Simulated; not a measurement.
# HgLa, a composed functional: a self-consistent calculation at fixed positions

Program: an electronic-structure code (development build), plane waves with its own PAW datasets. The cell is a known structure type with other elements put in, then strained and with its atoms displaced. It was generated, and needn't be a real material.

## Input

Lengths are in Å, energies in eV and positions fractional. Keys for the starting density, mixing and convergence are left out.

```yaml
crystal:
  lattice:
    - [3.988377, 0.003029, -0.010934]
    - [0.003029, 4.001393, -0.016488]
    - [-0.010934, -0.016488, 3.997355]
  atoms:
    - { symbol: Hg, position: [0.09754, 0.03065, 0.001668] }
    - { symbol: La, position: [0.485868, 0.438727, 0.478972] }
kpoints:
  mp_grid: { grid: [5, 5, 5], shift: [0.0, 0.5, 0.5] }
magnetization:
  spin_polarized: false
scf:
  occupations: { method: fermi_dirac }
  lower_state_search: "off"
hamiltonian:
  pseudopotentials: { kind: paw }
  xc: { exchange: rpw86, correlation: vwn5 }
basis:
  ecutwfc: 420
```

## Result

- Free energy: -20363.2991 eV per cell, -10181.6496 eV per atom (its zero depends on the PAW datasets)
- Energy extrapolated to zero smearing: -20363.2571 eV per cell
- Valence electrons: 31
- k-points at the start of the run: 63
- Spin: not polarised

Electrons near each atom are the smooth valence density's integral over a sphere (radii in Å: Hg 1.40, La 1.40). The spheres may overlap, only waves up to 11 Å⁻¹ are summed, and the values aren't ionic charges.

| Atom | Electrons |
|---|---|
| Hg 1 | 18.71 |
| La 2 | 8.23 |

Long-wave Fourier components of the smooth valence density, as its integral over the cell times exp(-iG·r), in electrons:

| h k l | d, Å | Re | Im |
|---|---|---|---|
| 0 1 0 | 4.001 | 9.46 | -5.17 |
| 0 0 1 | 3.997 | 9.34 | -0.95 |
| 1 0 0 | 3.988 | 6.56 | -9.30 |
| 0 1 -1 | 2.840 | 15.2 | -1.25 |
| 1 0 -1 | 2.831 | 13.4 | -6.88 |
| 1 1 0 | 2.827 | 11.4 | -6.94 |
| 1 -1 0 | 2.823 | 14.2 | -5.87 |
| 0 1 1 | 2.816 | 14.7 | -0.63 |
| 1 0 1 | 2.816 | 13.1 | -6.13 |
| 1 1 -1 | 2.319 | 4.37 | -7.58 |
| 1 -1 1 | 2.308 | 6.25 | -3.56 |
| 1 -1 -1 | 2.304 | 6.50 | -2.78 |
| 1 1 1 | 2.297 | 4.47 | -8.16 |
| 0 2 0 | 2.001 | 8.15 | -1.90 |

This state isn't known to be the ground state.
